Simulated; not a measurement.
# Mo4Li4S8, a composed functional: a self-consistent calculation at fixed positions

Program: an electronic-structure code (development build), plane waves with its own PAW datasets. The cell is strained, with displaced atoms. It was generated, and needn't be a real material.

## Input

Lengths are in Å, energies in eV and positions fractional. Keys for the starting density, mixing and convergence are left out.

```yaml
crystal:
  lattice:
    - [3.700243, 5.542819, -0.190242]
    - [-3.184864, 5.570355, -0.036567]
    - [-0.038448, 0.114962, 6.291787]
  atoms:
    - { symbol: Mo, position: [0.515333, 0.219806, 0.528346] }
    - { symbol: Mo, position: [0.496032, 0.769753, 0.46661] }
    - { symbol: Li, position: [0.02, 0.718663, 0.00974] }
    - { symbol: Li, position: [0.977814, 0.283515, 0.991706] }
    - { symbol: Mo, position: [0.906153, 0.825543, 0.510855] }
    - { symbol: Mo, position: [0.080337, 0.205505, 0.513103] }
    - { symbol: S, position: [0.075231, 0.435582, 0.774831] }
    - { symbol: S, position: [0.889953, 0.577852, 0.248302] }
    - { symbol: S, position: [0.695978, 0.858262, 0.79962] }
    - { symbol: S, position: [0.330461, 0.103399, 0.199352] }
    - { symbol: S, position: [0.134712, 0.857088, 0.7643] }
    - { symbol: S, position: [0.845048, 0.138882, 0.197616] }
    - { symbol: S, position: [0.692566, 0.379593, 0.757712] }
    - { symbol: S, position: [0.314433, 0.612815, 0.263823] }
    - { symbol: Li, position: [0.53358, 0.220855, 0.994724] }
    - { symbol: Li, position: [0.465859, 0.777608, 0.988183] }
kpoints:
  mp_grid: { grid: [3, 3, 3], shift: [0.0, 0.0, 0.0] }
magnetization:
  spin_polarized: false
scf:
  occupations: { method: tetrahedron }
  lower_state_search: "off"
hamiltonian:
  pseudopotentials: { kind: paw }
  xc: { exchange: r2scan, correlation: pbe }
basis:
  ecutwfc: 500
```

## Result

- Free energy: -27944.7183 eV per cell, -1746.5449 eV per atom (its zero depends on the PAW datasets)
- Valence electrons: 116
- k-points at the start of the run: 14
- Spin: not polarised

Electrons near each atom are the smooth valence density's integral over a sphere (radii in Å: Mo 1.40, Li 1.40, S 1.32). The spheres may overlap, only waves up to 11 Å⁻¹ are summed, and the values aren't ionic charges.

| Atom | Electrons |
|---|---|
| Mo 1 | 12.44 |
| Mo 2 | 12.51 |
| Li 3 | 3.84 |
| Li 4 | 4.16 |
| Mo 5 | 12.86 |
| Mo 6 | 12.61 |
| S 7 | 5.67 |
| S 8 | 5.55 |
| S 9 | 5.63 |
| S 10 | 5.52 |
| S 11 | 5.60 |
| S 12 | 5.43 |
| S 13 | 5.52 |
| S 14 | 5.52 |
| Li 15 | 3.25 |
| Li 16 | 3.15 |

Long-wave Fourier components of the smooth valence density, as the integral over the cell of the density times exp(-iG·r), in electrons:

| h k l | d, Å | Re | Im |
|---|---|---|---|
| 0 0 1 | 6.290 | -31.3 | 1.84 |
| 1 0 0 | 5.964 | 3.15 | 3.41 |
| 0 1 0 | 5.740 | 9.25 | 0.37 |
| 1 1 0 | 5.559 | -6.47 | 0.02 |
| 1 0 -1 | 4.384 | 7.55 | -3.42 |
| 0 1 1 | 4.290 | -6.67 | -0.34 |
| 1 0 1 | 4.274 | -0.67 | 2.78 |
| 0 1 -1 | 4.192 | -10.1 | -0.59 |
| 1 1 -1 | 4.168 | 7.33 | -0.26 |
| 1 1 1 | 4.163 | 0.23 | -0.53 |
| 1 -1 0 | 3.439 | 2.27 | 1.33 |
| 2 1 0 | 3.322 | -11.5 | -0.20 |
| 1 2 0 | 3.206 | -1.61 | 2.49 |
| 0 0 2 | 3.145 | 17.3 | -1.34 |

This state isn't known to be the ground state.
